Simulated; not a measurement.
# Mg2Pb2Li4, a composed functional: a self-consistent calculation at fixed positions

Program: an electronic-structure code (development build), plane waves with its own PAW datasets. The cell is a slab in vacuum. It was generated, and needn't be a real material.

## Input

Lengths are in Å, energies in eV and positions fractional. Keys for the starting density, mixing and convergence are left out.

```yaml
crystal:
  lattice:
    - [6.648305, 0.0, 0.0]
    - [0.007758, 4.741336, 0.0]
    - [0.0, 0.0, 19.36802836]
  atoms:
    - { symbol: Mg, position: [0.255896, 0.242106, 0.44107677] }
    - { symbol: Mg, position: [0.755201, 0.738152, 0.56113241] }
    - { symbol: Pb, position: [0.745492, 0.248037, 0.43924767] }
    - { symbol: Pb, position: [0.251102, 0.731571, 0.56078542] }
    - { symbol: Li, position: [0.500088, 0.738567, 0.43886759] }
    - { symbol: Li, position: [0.002903, 0.24844, 0.55832428] }
    - { symbol: Li, position: [0.999254, 0.751418, 0.44264627] }
    - { symbol: Li, position: [0.498368, 0.247584, 0.56060387] }
kpoints:
  mp_grid: { grid: [3, 4, 1], shift: [0.5, 0.5, 0.0] }
magnetization:
  spin_polarized: false
scf:
  occupations: { method: fermi_dirac }
  lower_state_search: "off"
hamiltonian:
  pseudopotentials: { kind: paw }
  xc: { exchange: rpw86, correlation: pbe }
efield:
  axis: 3
  dipole_correction: true
basis:
  ecutwfc: 420
```

## Result

- Free energy: -28672.4918 eV per cell, -3584.0615 eV per atom (its zero depends on the PAW datasets)
- Energy extrapolated to zero smearing: -28672.4197 eV per cell
- Valence electrons: 60
- k-points at the start of the run: 6
- Spin: not polarised

Electrons near each atom are the smooth valence density's integral over a sphere (radii in Å: Mg 1.40, Pb 1.40, Li 1.40). The spheres may overlap, only waves up to 11 Å⁻¹ are summed, and the values aren't ionic charges.

| Atom | Electrons |
|---|---|
| Mg 1 | 8.83 |
| Mg 2 | 8.82 |
| Pb 3 | 12.09 |
| Pb 4 | 12.10 |
| Li 5 | 2.66 |
| Li 6 | 2.68 |
| Li 7 | 2.67 |
| Li 8 | 2.66 |

Long-wave Fourier components of the smooth valence density, as the integral over the cell of the density times exp(-iG·r), in electrons:

| h k l | d, Å | Re | Im |
|---|---|---|---|
| 0 0 1 | 19.368 | -54.9 | 0.14 |
| 0 0 2 | 9.684 | 41.0 | -0.21 |
| 1 0 0 | 6.648 | -0.46 | -0.06 |
| 0 0 3 | 6.456 | -22.3 | 0.18 |
| 1 0 1 | 6.288 | 2.84 | 0.45 |
| 1 0 -1 | 6.288 | -2.06 | -0.25 |
| 1 0 2 | 5.481 | -4.23 | -0.83 |
| 1 0 -2 | 5.481 | 3.83 | 0.42 |
| 0 0 4 | 4.842 | 3.08 | -0.04 |
| 0 1 0 | 4.741 | -1.40 | -0.09 |
| 1 0 3 | 4.632 | 4.20 | 1.10 |
| 1 0 -3 | 4.632 | -4.31 | -0.43 |
| 0 1 1 | 4.605 | -9.36 | -0.69 |
| 0 1 -1 | 4.605 | 11.9 | 0.94 |

This state isn't known to be the ground state.
